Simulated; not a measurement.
# Ru4Sn4Lu4, PBE: a self-consistent calculation at fixed positions

Program: an electronic-structure code (development build), plane waves with its own PAW datasets. The cell is a known structure type with other elements put in, at an estimated volume. It was generated, and needn't be a real material.

## Input

Lengths are in Å, energies in eV and positions fractional. Keys for the starting density, mixing and convergence are left out.

```yaml
crystal:
  lattice:
    - [7.21262, 0.0, 0.0]
    - [0.0, 4.470753, 0.0]
    - [0.0, 0.0, 7.668198]
  atoms:
    - { symbol: Ru, position: [0.158, 0.25, 0.562] }
    - { symbol: Ru, position: [0.342, 0.75, 0.062] }
    - { symbol: Ru, position: [0.658, 0.25, 0.938] }
    - { symbol: Ru, position: [0.842, 0.75, 0.438] }
    - { symbol: Sn, position: [0.794, 0.25, 0.612] }
    - { symbol: Sn, position: [0.706, 0.75, 0.112] }
    - { symbol: Sn, position: [0.294, 0.25, 0.888] }
    - { symbol: Sn, position: [0.206, 0.75, 0.388] }
    - { symbol: Lu, position: [0.495, 0.25, 0.309] }
    - { symbol: Lu, position: [0.005, 0.75, 0.809] }
    - { symbol: Lu, position: [0.995, 0.25, 0.191] }
    - { symbol: Lu, position: [0.505, 0.75, 0.691] }
kpoints:
  mp_grid: { grid: [3, 4, 3], shift: [0.5, 0.5, 0.0] }
magnetization:
  spin_polarized: false
scf:
  occupations: { method: fermi_dirac }
  lower_state_search: "off"
hamiltonian:
  pseudopotentials: { kind: paw }
  xc: pbe
basis:
  ecutwfc: 420
```

## Result

- Free energy: -106546.8854 eV per cell, -8878.9071 eV per atom (its zero depends on the PAW datasets)
- Energy extrapolated to zero smearing: -106546.7208 eV per cell
- Valence electrons: 220
- k-points at the start of the run: 8
- Spin: not polarised

Electrons near each atom are the smooth valence density's integral over a sphere (radii in Å: Ru 1.40, Sn 1.40, Lu 1.40). The spheres may overlap, only waves up to 11 Å⁻¹ are summed, and the values aren't ionic charges.

| Atom | Electrons |
|---|---|
| Ru 1 | 15.22 |
| Ru 2 | 15.22 |
| Ru 3 | 15.22 |
| Ru 4 | 15.22 |
| Sn 5 | 12.61 |
| Sn 6 | 12.61 |
| Sn 7 | 12.61 |
| Sn 8 | 12.61 |
| Lu 9 | 22.86 |
| Lu 10 | 22.86 |
| Lu 11 | 22.86 |
| Lu 12 | 22.86 |

Long-wave Fourier components of the smooth valence density, as its integral over the cell times exp(-iG·r), in electrons:

| h k l | d, Å | Re | Im |
|---|---|---|---|
| 1 0 1 | 5.254 | -5.54 | 0.00 |
| 1 0 -1 | 5.254 | -5.54 | 0.00 |
| 0 1 1 | 3.862 | -29.2 | 0.00 |
| 0 1 -1 | 3.862 | 29.2 | 0.00 |
| 0 0 2 | 3.834 | -17.7 | 0.00 |
| 2 0 0 | 3.606 | 25.1 | 0.00 |
| 1 1 1 | 3.405 | 7.80 | 0.00 |
| 1 1 -1 | 3.405 | 7.80 | 0.00 |
| 1 -1 1 | 3.405 | -7.80 | 0.00 |
| 1 -1 -1 | 3.405 | -7.80 | 0.00 |
| 1 0 2 | 3.385 | 10.5 | 0.00 |
| 1 0 -2 | 3.385 | -10.5 | 0.00 |
| 2 0 1 | 3.263 | 6.79 | 0.00 |
| 2 0 -1 | 3.263 | -6.79 | 0.00 |

This state isn't known to be the ground state.
